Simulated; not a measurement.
# CdAlI5, r2SCAN: a self-consistent calculation at fixed positions

Program: an electronic-structure code (development build), plane waves with its own PAW datasets. The cell is a known structure type with other elements put in, at an estimated volume. It was generated, and needn't be a real material.

## Input

Lengths are in Å, energies in eV and positions fractional. Keys for the starting density, mixing and convergence are left out.

```yaml
crystal:
  lattice:
    - [0.0, 0.0, 5.182328]
    - [5.315433, -4.478041, 2.591164]
    - [5.315433, 4.478041, -2.591164]
  atoms:
    - { symbol: Cd, position: [0.0, 0.0, 0.0] }
    - { symbol: Al, position: [0.0, 0.5, 0.5] }
    - { symbol: I, position: [0.0, 0.74, 0.74] }
    - { symbol: I, position: [0.0, 0.26, 0.26] }
    - { symbol: I, position: [0.5, 0.5, 0.5] }
    - { symbol: I, position: [0.71, 0.79, 0.21] }
    - { symbol: I, position: [0.29, 0.21, 0.79] }
kpoints:
  mp_grid: { grid: [4, 3, 3], shift: [0.0, 0.5, 0.5] }
magnetization:
  spin_polarized: false
scf:
  occupations: { method: methfessel_paxton, width: 0.1863 }
  lower_state_search: "off"
hamiltonian:
  pseudopotentials: { kind: paw }
  xc: r2scan
basis:
  ecutwfc: 500
```

## Result

- Free energy: -46450.9894 eV per cell, -6635.8556 eV per atom (its zero depends on the PAW datasets)
- Energy extrapolated to zero smearing: -46450.9907 eV per cell
- Valence electrons: 108
- k-points at the start of the run: 14
- Spin: not polarised

Electrons near each atom are the smooth valence density's integral over a sphere (radii in Å: Cd 1.40, Al 1.40, I 1.40). The spheres may overlap, only waves up to 11 Å⁻¹ are summed, and the values aren't ionic charges.

| Atom | Electrons |
|---|---|
| Cd 1 | 18.51 |
| Al 2 | 2.33 |
| I 3 | 15.22 |
| I 4 | 15.22 |
| I 5 | 15.26 |
| I 6 | 15.16 |
| I 7 | 15.16 |

Long-wave Fourier components of the smooth valence density, as its integral over the cell times exp(-iG·r), in electrons:

| h k l | d, Å | Re | Im |
|---|---|---|---|
| 0 0 1 | 6.849 | 6.55 | 0.00 |
| 0 1 0 | 6.849 | 6.55 | 0.00 |
| 0 1 1 | 5.315 | 32.8 | 0.00 |
| 1 0 -1 | 4.658 | 0.09 | 0.00 |
| 1 1 0 | 4.658 | 0.09 | 0.00 |
| 1 0 0 | 4.486 | 24.1 | 0.00 |
| 1 1 -1 | 4.486 | 24.1 | 0.00 |
| 0 1 -1 | 4.478 | 33.9 | 0.00 |
| 1 0 -2 | 3.428 | -24.0 | 0.00 |
| 1 1 1 | 3.428 | -24.0 | 0.00 |
| 1 2 0 | 3.428 | -24.0 | 0.00 |
| 1 -1 -1 | 3.428 | -24.0 | 0.00 |
| 0 0 2 | 3.425 | -15.6 | 0.00 |
| 0 2 0 | 3.425 | -15.6 | 0.00 |

This state isn't known to be the ground state.
